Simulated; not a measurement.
# P3Rh, RPBE: a self-consistent calculation at fixed positions

Program: an electronic-structure code (development build), plane waves with its own PAW datasets. The cell is a known structure type with other elements put in, at an estimated volume. It was generated, and needn't be a real material.

## Input

Lengths are in Å, energies in eV and positions fractional. Keys for the starting density, mixing and convergence are left out.

```yaml
crystal:
  lattice:
    - [4.276138, 0.0, 0.0]
    - [0.0, 4.276138, 0.0]
    - [0.0, 0.0, 4.276138]
  atoms:
    - { symbol: P, position: [0.0, 0.5, 0.5] }
    - { symbol: P, position: [0.5, 0.0, 0.5] }
    - { symbol: P, position: [0.5, 0.5, 0.0] }
    - { symbol: Rh, position: [0.0, 0.0, 0.0] }
kpoints:
  mp_grid: { grid: [4, 4, 4], shift: [0.5, 0.5, 0.5] }
magnetization:
  spin_polarized: false
scf:
  occupations: { method: fermi_dirac, width: 0.0606 }
  lower_state_search: "off"
hamiltonian:
  pseudopotentials: { kind: paw }
  xc: rpbe
basis:
  ecutwfc: 420
```

## Result

- Free energy: -8683.6333 eV per cell, -2170.9083 eV per atom (its zero depends on the PAW datasets)
- Energy extrapolated to zero smearing: -8683.5953 eV per cell
- Valence electrons: 32
- k-points at the start of the run: 4
- Spin: not polarised

Electrons near each atom are the smooth valence density's integral over a sphere (radii in Å: P 1.39, Rh 1.40). The spheres may overlap, only waves up to 11 Å⁻¹ are summed, and the values aren't ionic charges.

| Atom | Electrons |
|---|---|
| P 1 | 3.93 |
| P 2 | 3.93 |
| P 3 | 3.93 |
| Rh 4 | 15.78 |

Long-wave Fourier components of the smooth valence density, as the integral over the cell of the density times exp(-iG·r), in electrons:

| h k l | d, Å | Re | Im |
|---|---|---|---|
| 0 0 1 | 4.276 | 10.4 | 0.00 |
| 0 1 0 | 4.276 | 10.4 | 0.00 |
| 1 0 0 | 4.276 | 10.4 | 0.00 |
| 0 1 1 | 3.024 | 9.07 | 0.00 |
| 0 1 -1 | 3.024 | 9.07 | 0.00 |
| 1 0 1 | 3.024 | 9.07 | 0.00 |
| 1 0 -1 | 3.024 | 9.07 | 0.00 |
| 1 1 0 | 3.024 | 9.07 | 0.00 |
| 1 -1 0 | 3.024 | 9.07 | 0.00 |
| 1 1 1 | 2.469 | 11.6 | 0.00 |
| 1 1 -1 | 2.469 | 11.6 | 0.00 |
| 1 -1 1 | 2.469 | 11.6 | 0.00 |
| 1 -1 -1 | 2.469 | 11.6 | 0.00 |
| 0 0 2 | 2.138 | 8.76 | 0.00 |

This state isn't known to be the ground state.
